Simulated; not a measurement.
# Sc10Sn6, a composed functional: a self-consistent calculation at fixed positions

Program: an electronic-structure code (development build), plane waves with its own PAW datasets. The cell is strained, with displaced atoms. It was generated, and needn't be a real material.

## Input

Lengths are in Å, energies in eV and positions fractional. Keys for the starting density, mixing and convergence are left out.

```yaml
crystal:
  lattice:
    - [8.577677, 0.01271, -0.002202]
    - [-4.277831, 7.445793, 0.012032]
    - [-0.001597, 0.009153, 6.203419]
  atoms:
    - { symbol: Sc, position: [0.244011, 0.98794, 0.260428] }
    - { symbol: Sc, position: [0.231571, 0.239282, 0.757521] }
    - { symbol: Sc, position: [0.024546, 0.265257, 0.233512] }
    - { symbol: Sc, position: [0.772964, 0.00042, 0.725736] }
    - { symbol: Sc, position: [0.743996, 0.748442, 0.263204] }
    - { symbol: Sc, position: [0.006377, 0.749705, 0.748394] }
    - { symbol: Sc, position: [0.357726, 0.670883, 0.030469] }
    - { symbol: Sc, position: [0.656494, 0.326255, 0.504359] }
    - { symbol: Sc, position: [0.676181, 0.342526, 0.974384] }
    - { symbol: Sc, position: [0.329908, 0.668624, 0.501587] }
    - { symbol: Sn, position: [0.607091, 0.005832, 0.280177] }
    - { symbol: Sn, position: [0.594673, 0.599341, 0.752624] }
    - { symbol: Sn, position: [0.013848, 0.600096, 0.246329] }
    - { symbol: Sn, position: [0.383689, 0.991217, 0.766749] }
    - { symbol: Sn, position: [0.398254, 0.397214, 0.240263] }
    - { symbol: Sn, position: [0.008325, 0.387111, 0.734282] }
kpoints:
  mp_grid: { grid: [3, 3, 3], shift: [0.5, 0.5, 0.0] }
magnetization:
  spin_polarized: false
scf:
  occupations: { method: cold, width: 0.0302 }
  lower_state_search: "off"
hamiltonian:
  pseudopotentials: { kind: paw }
  xc:
    exchange: { pbe: { weight: 1.0, kappa: 0.552, mu: 0.2073 } }
    correlation: pbe
basis:
  ecutwfc: 420
```

## Result

- Free energy: -57345.8020 eV per cell, -3584.1126 eV per atom (its zero depends on the PAW datasets)
- Energy extrapolated to zero smearing: -57345.8017 eV per cell
- Valence electrons: 194
- k-points at the start of the run: 14
- Spin: not polarised

Electrons near each atom are the smooth valence density's integral over a sphere (radii in Å: Sc 1.40, Sn 1.40). The spheres may overlap, only waves up to 11 Å⁻¹ are summed, and the values aren't ionic charges.

| Atom | Electrons |
|---|---|
| Sc 1 | 9.36 |
| Sc 2 | 9.40 |
| Sc 3 | 9.40 |
| Sc 4 | 9.36 |
| Sc 5 | 9.35 |
| Sc 6 | 9.36 |
| Sc 7 | 9.56 |
| Sc 8 | 9.50 |
| Sc 9 | 9.48 |
| Sc 10 | 9.55 |
| Sn 11 | 12.41 |
| Sn 12 | 12.42 |
| Sn 13 | 12.42 |
| Sn 14 | 12.40 |
| Sn 15 | 12.45 |
| Sn 16 | 12.44 |

Long-wave Fourier components of the smooth valence density, as the integral over the cell of the density times exp(-iG·r), in electrons:

| h k l | d, Å | Re | Im |
|---|---|---|---|
| 0 1 0 | 7.452 | -15.1 | 0.29 |
| 1 0 0 | 7.444 | -13.3 | -4.07 |
| 1 -1 0 | 7.425 | -12.6 | 3.07 |
| 0 0 1 | 6.203 | -2.79 | 0.17 |
| 0 1 1 | 4.775 | -0.42 | 0.89 |
| 1 0 1 | 4.768 | -2.81 | -0.37 |
| 1 -1 -1 | 4.765 | 0.53 | -4.10 |
| 1 0 -1 | 4.763 | 2.24 | -5.49 |
| 0 1 -1 | 4.761 | -6.39 | -2.81 |
| 1 -1 1 | 4.756 | 5.42 | 0.22 |
| 1 1 0 | 4.305 | -8.41 | -3.01 |
| 1 -2 0 | 4.293 | -12.0 | -1.14 |
| 2 -1 0 | 4.289 | -11.4 | 3.25 |
| 0 2 0 | 3.726 | -0.37 | 2.52 |

This state isn't known to be the ground state.
